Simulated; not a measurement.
# CeP2, a composed functional: a self-consistent calculation at fixed positions

Program: an electronic-structure code (development build), plane waves with its own PAW datasets. The cell is a known structure type with other elements put in, then strained and with its atoms displaced. It was generated, and needn't be a real material.

## Input

Lengths are in Å, energies in eV and positions fractional. Keys for the starting density, mixing and convergence are left out.

```yaml
crystal:
  lattice:
    - [1.740049, 2.989488, 0.084751]
    - [-1.760495, 3.001293, 0.055831]
    - [0.046606, 0.130803, 5.760308]
  atoms:
    - { symbol: Ce, position: [0.010415, 0.958875, 0.99064] }
    - { symbol: P, position: [0.338996, 0.311234, 0.282136] }
    - { symbol: P, position: [0.672967, 0.612111, 0.762224] }
kpoints:
  mp_grid: { grid: [6, 6, 3], shift: [0.0, 0.5, 0.0] }
magnetization:
  spin_polarized: false
scf:
  occupations: { method: gaussian, width: 0.0225 }
  lower_state_search: "off"
hamiltonian:
  pseudopotentials: { kind: paw }
  xc: { exchange: rpbe, correlation: vwn5 }
basis:
  ecutwfc: 420
```

## Result

- Free energy: -8197.7443 eV per cell, -2732.5814 eV per atom (its zero depends on the PAW datasets)
- Energy extrapolated to zero smearing: -8197.7437 eV per cell
- Valence electrons: 22
- k-points at the start of the run: 54
- Spin: not polarised

Electrons near each atom are the smooth valence density's integral over a sphere (radii in Å: Ce 1.40, P 1.39). The spheres may overlap, only waves up to 11 Å⁻¹ are summed, and the values aren't ionic charges.

| Atom | Electrons |
|---|---|
| Ce 1 | 10.13 |
| P 2 | 4.52 |
| P 3 | 5.04 |

Long-wave Fourier components of the smooth valence density, as its integral over the cell times exp(-iG·r), in electrons:

| h k l | d, Å | Re | Im |
|---|---|---|---|
| 0 0 1 | 5.755 | 8.60 | 0.60 |
| 0 1 0 | 3.031 | 2.39 | 0.73 |
| 1 0 0 | 3.012 | 2.76 | -0.19 |
| 1 1 0 | 2.993 | 3.12 | 0.53 |
| 0 0 2 | 2.877 | 1.08 | 1.47 |
| 1 0 1 | 2.711 | 1.41 | 0.38 |
| 1 1 1 | 2.707 | 6.31 | 1.07 |
| 0 1 1 | 2.692 | 1.34 | 0.93 |
| 0 1 -1 | 2.672 | 5.66 | 1.61 |
| 1 0 -1 | 2.628 | 5.81 | -0.16 |
| 1 1 -1 | 2.607 | 1.26 | -0.33 |
| 1 1 2 | 2.124 | 2.39 | 0.62 |
| 1 0 2 | 2.121 | 2.30 | -0.06 |
| 0 1 2 | 2.096 | 2.17 | 0.63 |

This state isn't known to be the ground state.
